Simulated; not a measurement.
# NiF2, PBEsol: a self-consistent calculation at fixed positions

Program: an electronic-structure code (development build), plane waves with its own PAW datasets. The cell is a known structure type with other elements put in, at an estimated volume. It was generated, and needn't be a real material.

## Input

Lengths are in Å, energies in eV and positions fractional. Keys for the starting density, mixing and convergence are left out.

```yaml
crystal:
  lattice:
    - [0.0, 2.51310217, 2.51310217]
    - [2.51310217, 0.0, 2.51310217]
    - [2.51310217, 2.51310217, 0.0]
  atoms:
    - { symbol: Ni, position: [0.0, 0.0, 0.0], spin: 2, spin_axis: [1.0, 0.0, 0.0] }
    - { symbol: F, position: [0.25, 0.25, 0.25] }
    - { symbol: F, position: [0.75, 0.75, 0.75] }
kpoints:
  mp_grid: { grid: [6, 6, 6], shift: [0.0, 0.0, 0.0] }
magnetization:
  noncollinear: true
  spin_orbit: false
  spin_spiral: { q: [0.0, 0.0, 0.0] }
scf:
  occupations: { method: fermi_dirac }
hamiltonian:
  pseudopotentials: { kind: paw }
  xc: pbesol
basis:
  ecutwfc: 420
```

## Result

- Free energy: -7404.2913 eV per cell, -2468.0971 eV per atom (its zero depends on the PAW datasets)
- Energy extrapolated to zero smearing: -7404.2503 eV per cell
- Valence electrons: 32
- k-points at the start of the run: 16
- Spin: spinor wavefunctions

Electrons near each atom are the smooth valence density's integral over a sphere (radii in Å: Ni 1.38, F 0.96). The spheres may overlap, only waves up to 11 Å⁻¹ are summed, and the values aren't ionic charges. The spin moments are the program's own, under a smooth weight round each atom that overlaps its neighbours', so an atom can show some of a neighbour's spin and they needn't add up to the total. Each is in the spiral's frame at its atom.

| Atom | Electrons | Spin moment (x, y, z), μB |
|---|---|---|
| Ni 1 | 17.13 | 1.65, 0.00, 0.00 |
| F 2 | 6.67 | 0.25, 0.00, 0.00 |
| F 3 | 6.67 | 0.25, 0.00, 0.00 |

Long-wave Fourier components of the smooth valence density, as its integral over the cell times exp(-iG·r), in electrons:

| h k l | d, Å | Re | Im |
|---|---|---|---|
| 0 0 1 | 2.902 | 13.2 | 0.00 |
| 0 1 0 | 2.902 | 13.2 | 0.00 |
| 1 0 0 | 2.902 | 13.2 | 0.00 |
| 1 1 1 | 2.902 | 13.2 | 0.00 |
| 0 1 1 | 2.513 | 2.52 | 0.00 |
| 1 0 1 | 2.513 | 2.52 | 0.00 |
| 1 1 0 | 2.513 | 2.52 | 0.00 |
| 0 1 -1 | 1.777 | 16.3 | 0.00 |
| 1 0 -1 | 1.777 | 16.3 | 0.00 |
| 1 1 2 | 1.777 | 16.3 | 0.00 |
| 1 -1 0 | 1.777 | 16.3 | 0.00 |
| 1 2 1 | 1.777 | 16.3 | 0.00 |
| 2 1 1 | 1.777 | 16.3 | 0.00 |
| 0 1 2 | 1.516 | 8.00 | 0.00 |

This state isn't known to be the ground state.
